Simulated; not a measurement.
# Ga2F6, PBE: a self-consistent calculation at fixed positions

Program: an electronic-structure code (development build), plane waves with its own PAW datasets. The cell is disordered. It was generated, and needn't be a real material.

## Input

Lengths are in Å, energies in eV and positions fractional. Keys for the starting density, mixing and convergence are left out.

```yaml
crystal:
  lattice:
    - [4.71792, -0.07104, 0.154509]
    - [0.2504, 4.884755, -0.046235]
    - [-0.569065, 0.998745, 4.404442]
  atoms:
    - { symbol: Ga, position: [0.397753, 0.593181, 0.999523] }
    - { symbol: Ga, position: [0.939964, 0.190356, 0.923478] }
    - { symbol: F, position: [0.7837, 0.333231, 0.380716] }
    - { symbol: F, position: [0.90562, 0.683843, 0.131472] }
    - { symbol: F, position: [0.166461, 0.521705, 0.50134] }
    - { symbol: F, position: [0.496239, 0.786247, 0.467761] }
    - { symbol: F, position: [0.89242, 0.916698, 0.451185] }
    - { symbol: F, position: [0.251854, 0.1138, 0.518742] }
kpoints:
  mp_grid: { grid: [4, 4, 4], shift: [0.5, 0.5, 0.0] }
magnetization:
  spin_polarized: false
scf:
  occupations: { method: fermi_dirac }
  lower_state_search: "off"
hamiltonian:
  pseudopotentials: { kind: paw }
  xc: pbe
basis:
  ecutwfc: 420
```

## Result

- Free energy: -12402.2419 eV per cell, -1550.2802 eV per atom (its zero depends on the PAW datasets)
- Energy extrapolated to zero smearing: -12402.0958 eV per cell
- Valence electrons: 68
- k-points at the start of the run: 32
- Spin: not polarised

Electrons near each atom are the smooth valence density's integral over a sphere (radii in Å: Ga 1.40, F 0.96). The spheres may overlap, only waves up to 11 Å⁻¹ are summed, and the values aren't ionic charges.

| Atom | Electrons |
|---|---|
| Ga 1 | 11.34 |
| Ga 2 | 11.36 |
| F 3 | 6.54 |
| F 4 | 6.57 |
| F 5 | 6.52 |
| F 6 | 6.49 |
| F 7 | 6.47 |
| F 8 | 6.49 |

Long-wave Fourier components of the smooth valence density, as its integral over the cell times exp(-iG·r), in electrons:

| h k l | d, Å | Re | Im |
|---|---|---|---|
| 0 1 0 | 4.781 | -5.41 | 2.27 |
| 1 0 0 | 4.691 | 9.68 | -0.70 |
| 0 0 1 | 4.431 | -5.06 | -6.30 |
| 0 1 1 | 3.651 | -2.11 | 3.41 |
| 1 1 0 | 3.448 | 10.3 | -6.41 |
| 1 0 -1 | 3.407 | -5.12 | 3.23 |
| 1 -1 0 | 3.257 | 3.16 | 17.2 |
| 1 0 1 | 3.063 | 7.31 | 2.34 |
| 0 1 -1 | 2.958 | -14.8 | -4.18 |
| 1 -1 -1 | 2.945 | 10.9 | 6.02 |
| 1 1 1 | 2.822 | 16.1 | 1.30 |
| 1 1 -1 | 2.631 | 8.92 | -3.63 |
| 0 2 0 | 2.391 | -4.90 | -11.9 |
| 1 -1 1 | 2.390 | -3.39 | 8.84 |

This state isn't known to be the ground state.
